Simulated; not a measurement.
# Y4F4Se4, PBE: a self-consistent calculation at fixed positions

Program: an electronic-structure code (development build), plane waves with its own PAW datasets. The cell is a known structure type with other elements put in, then strained and with its atoms displaced. It was generated, and needn't be a real material.

## Input

Lengths are in Å, energies in eV and positions fractional. Keys for the starting density, mixing and convergence are left out.

```yaml
crystal:
  lattice:
    - [4.11065, -0.012712, 0.006546]
    - [-2.066334, 3.555668, -0.004308]
    - [0.026901, -0.004913, 16.912127]
  atoms:
    - { symbol: "Y", position: [0.000238, 0.005676, 7.8e-05] }
    - { symbol: "Y", position: [0.007397, 0.016574, 0.497206] }
    - { symbol: F, position: [0.997322, 0.027037, 0.24913] }
    - { symbol: F, position: [0.01305, 0.007488, 0.74991] }
    - { symbol: "Y", position: [0.330865, 0.652684, 0.24863] }
    - { symbol: "Y", position: [0.64809, 0.304142, 0.747663] }
    - { symbol: F, position: [0.333003, 0.670087, 0.744087] }
    - { symbol: F, position: [0.673214, 0.326564, 0.251036] }
    - { symbol: Se, position: [0.30339, 0.648481, 0.082287] }
    - { symbol: Se, position: [0.683828, 0.359091, 0.580381] }
    - { symbol: Se, position: [0.320192, 0.663211, 0.414332] }
    - { symbol: Se, position: [0.684983, 0.357048, 0.913582] }
kpoints:
  mp_grid: { grid: [5, 5, 1], shift: [0.5, 0.5, 0.0] }
magnetization:
  spin_polarized: false
scf:
  occupations: { method: fermi_dirac }
  lower_state_search: "off"
hamiltonian:
  pseudopotentials: { kind: paw }
  xc: pbe
basis:
  ecutwfc: 420
```

## Result

- Free energy: -40526.8839 eV per cell, -3377.2403 eV per atom (its zero depends on the PAW datasets)
- Energy extrapolated to zero smearing: -40526.8839 eV per cell
- Valence electrons: 136
- k-points at the start of the run: 13
- Spin: not polarised

Electrons near each atom are the smooth valence density's integral over a sphere (radii in Å: Y 1.40, F 0.96, Se 1.40). The spheres may overlap, only waves up to 11 Å⁻¹ are summed, and the values aren't ionic charges.

| Atom | Electrons |
|---|---|
| Y 1 | 8.92 |
| Y 2 | 8.94 |
| F 3 | 6.74 |
| F 4 | 6.74 |
| Y 5 | 8.77 |
| Y 6 | 8.76 |
| F 7 | 6.74 |
| F 8 | 6.74 |
| Se 9 | 15.27 |
| Se 10 | 15.25 |
| Se 11 | 15.27 |
| Se 12 | 15.24 |

Long-wave Fourier components of the smooth valence density, as its integral over the cell times exp(-iG·r), in electrons:

| h k l | d, Å | Re | Im |
|---|---|---|---|
| 0 0 1 | 16.912 | -0.47 | -0.29 |
| 0 0 2 | 8.456 | 2.99 | 0.29 |
| 0 0 3 | 5.637 | 0.22 | -0.43 |
| 0 0 4 | 4.228 | 26.7 | 0.49 |
| 1 -1 0 | 3.567 | -13.2 | 0.73 |
| 0 1 0 | 3.549 | -15.8 | -1.75 |
| 1 0 0 | 3.548 | -7.02 | -1.23 |
| 1 -1 1 | 3.492 | 22.5 | 0.91 |
| 1 -1 -1 | 3.488 | -22.6 | -0.59 |
| 0 1 -1 | 3.474 | -19.2 | -0.47 |
| 1 0 1 | 3.474 | -20.0 | -1.63 |
| 0 1 1 | 3.473 | 18.3 | 0.56 |
| 1 0 -1 | 3.470 | 22.6 | 0.83 |
| 0 0 5 | 3.382 | -1.79 | -0.30 |

This state isn't known to be the ground state.
